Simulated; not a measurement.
# Ba2Zn2F8, a composed functional: a self-consistent calculation at fixed positions

Program: an electronic-structure code (development build), plane waves with its own PAW datasets. The cell matches entry 2104459 of the Crystallography Open Database, at 1.043 times its volume per atom.

## Input

Lengths are in Å, energies in eV and positions fractional. Keys for the starting density, mixing and convergence are left out.

```yaml
crystal:
  lattice:
    - [4.249232, 0.0, 0.0]
    - [2.124616, -7.361338, 0.0]
    - [0.0, 0.0, -5.918237]
  atoms:
    - { symbol: Ba, position: [0.85234, 0.29532, 0.53918] }
    - { symbol: Ba, position: [0.14766, 0.70468, 0.03918] }
    - { symbol: Zn, position: [0.41312, 0.17376, 0.0] }
    - { symbol: Zn, position: [0.58688, 0.82624, 0.5] }
    - { symbol: F, position: [0.3028, 0.3944, 0.7986] }
    - { symbol: F, position: [0.6972, 0.6056, 0.2986] }
    - { symbol: F, position: [0.3341, 0.3318, 0.2708] }
    - { symbol: F, position: [0.6659, 0.6682, 0.7708] }
    - { symbol: F, position: [0.4709, 0.0582, 0.6733] }
    - { symbol: F, position: [0.5291, 0.9418, 0.1733] }
    - { symbol: F, position: [0.9233, 0.1534, 0.9875] }
    - { symbol: F, position: [0.0767, 0.8466, 0.4875] }
kpoints:
  mp_grid: { grid: [5, 3, 3], shift: [0.0, 0.5, 0.0] }
magnetization:
  spin_polarized: false
scf:
  occupations: { method: fermi_dirac, width: 0.0468 }
  lower_state_search: "off"
hamiltonian:
  pseudopotentials: { kind: paw }
  xc: { exchange: rpbe, correlation: pbe }
basis:
  ecutwfc: 420
```

## Result

- Free energy: -25065.5193 eV per cell, -2088.7933 eV per atom (its zero depends on the PAW datasets)
- Energy extrapolated to zero smearing: -25065.5193 eV per cell
- Valence electrons: 100
- k-points at the start of the run: 16
- Spin: not polarised

Electrons near each atom are the smooth valence density's integral over a sphere (radii in Å: Ba 1.40, Zn 1.40, F 0.96). The spheres may overlap, only waves up to 11 Å⁻¹ are summed, and the values aren't ionic charges.

| Atom | Electrons |
|---|---|
| Ba 1 | 7.34 |
| Ba 2 | 7.34 |
| Zn 3 | 11.50 |
| Zn 4 | 11.50 |
| F 5 | 6.73 |
| F 6 | 6.73 |
| F 7 | 6.73 |
| F 8 | 6.73 |
| F 9 | 6.74 |
| F 10 | 6.74 |
| F 11 | 6.71 |
| F 12 | 6.71 |

Long-wave Fourier components of the smooth valence density, as its integral over the cell times exp(-iG·r), in electrons:

| h k l | d, Å | Re | Im |
|---|---|---|---|
| 0 1 0 | 7.361 | 8.68 | 0.00 |
| 0 1 1 | 4.612 | 4.17 | -15.8 |
| 0 1 -1 | 4.612 | -4.17 | -15.8 |
| 1 0 0 | 4.083 | -21.5 | 0.00 |
| 1 1 0 | 4.083 | -21.5 | 0.00 |
| 0 2 0 | 3.681 | -17.1 | 0.00 |
| 1 0 1 | 3.361 | 0.35 | -11.3 |
| 1 0 -1 | 3.361 | -0.35 | -11.3 |
| 1 1 1 | 3.361 | -0.35 | 11.3 |
| 1 1 -1 | 3.361 | 0.35 | 11.3 |
| 1 2 0 | 3.212 | 6.64 | 0.00 |
| 1 -1 0 | 3.212 | 6.64 | 0.00 |
| 0 2 1 | 3.126 | 5.72 | -22.9 |
| 0 2 -1 | 3.126 | -5.72 | -22.9 |

This state isn't known to be the ground state.
